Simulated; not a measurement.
# O8CoH2Li2, r2SCAN: a self-consistent calculation at fixed positions

Program: an electronic-structure code (development build), plane waves with its own PAW datasets. The cell is a known structure type with other elements put in, then strained and with its atoms displaced. It was generated, and needn't be a real material.

## Input

Lengths are in Å, energies in eV and positions fractional. Keys for the starting density, mixing and convergence are left out.

```yaml
crystal:
  lattice:
    - [4.633483, 0.006945, 0.016735]
    - [2.29002, 4.76942, 0.02985]
    - [-0.119451, 2.104693, 5.118219]
  atoms:
    - { symbol: O, position: [0.027779, 0.239086, 0.936726] }
    - { symbol: O, position: [0.986078, 0.725921, 0.079964] }
    - { symbol: Co, position: [0.470291, 0.01428, 0.983283] }
    - { symbol: H, position: [0.738125, 0.531534, 0.650331] }
    - { symbol: H, position: [0.263941, 0.438284, 0.333152] }
    - { symbol: O, position: [0.545887, 0.309559, 0.669595] }
    - { symbol: O, position: [0.459848, 0.718712, 0.325025] }
    - { symbol: O, position: [0.977743, 0.695472, 0.560998] }
    - { symbol: O, position: [0.036571, 0.273597, 0.427671] }
    - { symbol: O, position: [0.454645, 0.764338, 0.792704] }
    - { symbol: O, position: [0.528987, 0.225494, 0.171349] }
    - { symbol: Li, position: [0.957735, 0.087214, 0.229755] }
    - { symbol: Li, position: [0.006894, 0.949024, 0.741773] }
kpoints:
  mp_grid: { grid: [5, 4, 4], shift: [0.0, 0.5, 0.5] }
magnetization:
  spin_polarized: false
scf:
  occupations: { method: fermi_dirac }
  lower_state_search: "off"
hamiltonian:
  pseudopotentials: { kind: paw }
  xc: r2scan
basis:
  ecutwfc: 500
```

## Result

- Free energy: -10095.9483 eV per cell, -776.6114 eV per atom (its zero depends on the PAW datasets)
- Energy extrapolated to zero smearing: -10095.7139 eV per cell
- Valence electrons: 73
- k-points at the start of the run: 40
- Spin: not polarised

Electrons near each atom are the smooth valence density's integral over a sphere (radii in Å: O 0.95, Co 1.39, H 0.66, Li 1.40). The spheres may overlap, only waves up to 11 Å⁻¹ are summed, and the values aren't ionic charges.

| Atom | Electrons |
|---|---|
| O 1 | 5.49 |
| O 2 | 5.36 |
| Co 3 | 17.28 |
| H 4 | 0.35 |
| H 5 | 0.36 |
| O 6 | 5.33 |
| O 7 | 5.29 |
| O 8 | 5.24 |
| O 9 | 5.29 |
| O 10 | 5.36 |
| O 11 | 5.42 |
| Li 12 | 5.02 |
| Li 13 | 4.14 |

Long-wave Fourier components of the smooth valence density, as its integral over the cell times exp(-iG·r), in electrons:

| h k l | d, Å | Re | Im |
|---|---|---|---|
| 0 0 1 | 5.109 | 13.0 | 1.02 |
| 0 1 0 | 4.400 | 12.5 | -1.92 |
| 0 1 1 | 4.235 | 16.0 | -1.72 |
| 1 1 0 | 4.104 | -9.48 | -2.23 |
| 1 0 0 | 4.094 | -9.08 | -3.34 |
| 1 0 -1 | 3.549 | -11.6 | -0.34 |
| 1 1 1 | 3.491 | -10.6 | 0.07 |
| 1 1 -1 | 2.971 | -13.5 | -0.82 |
| 1 0 1 | 2.929 | -11.1 | -4.35 |
| 0 1 -1 | 2.838 | 17.4 | -2.94 |
| 0 1 2 | 2.707 | 8.12 | 0.73 |
| 1 -1 -1 | 2.592 | -13.6 | -2.92 |
| 1 2 1 | 2.575 | -8.92 | -0.80 |
| 0 0 2 | 2.554 | 7.49 | 0.16 |

This state isn't known to be the ground state.
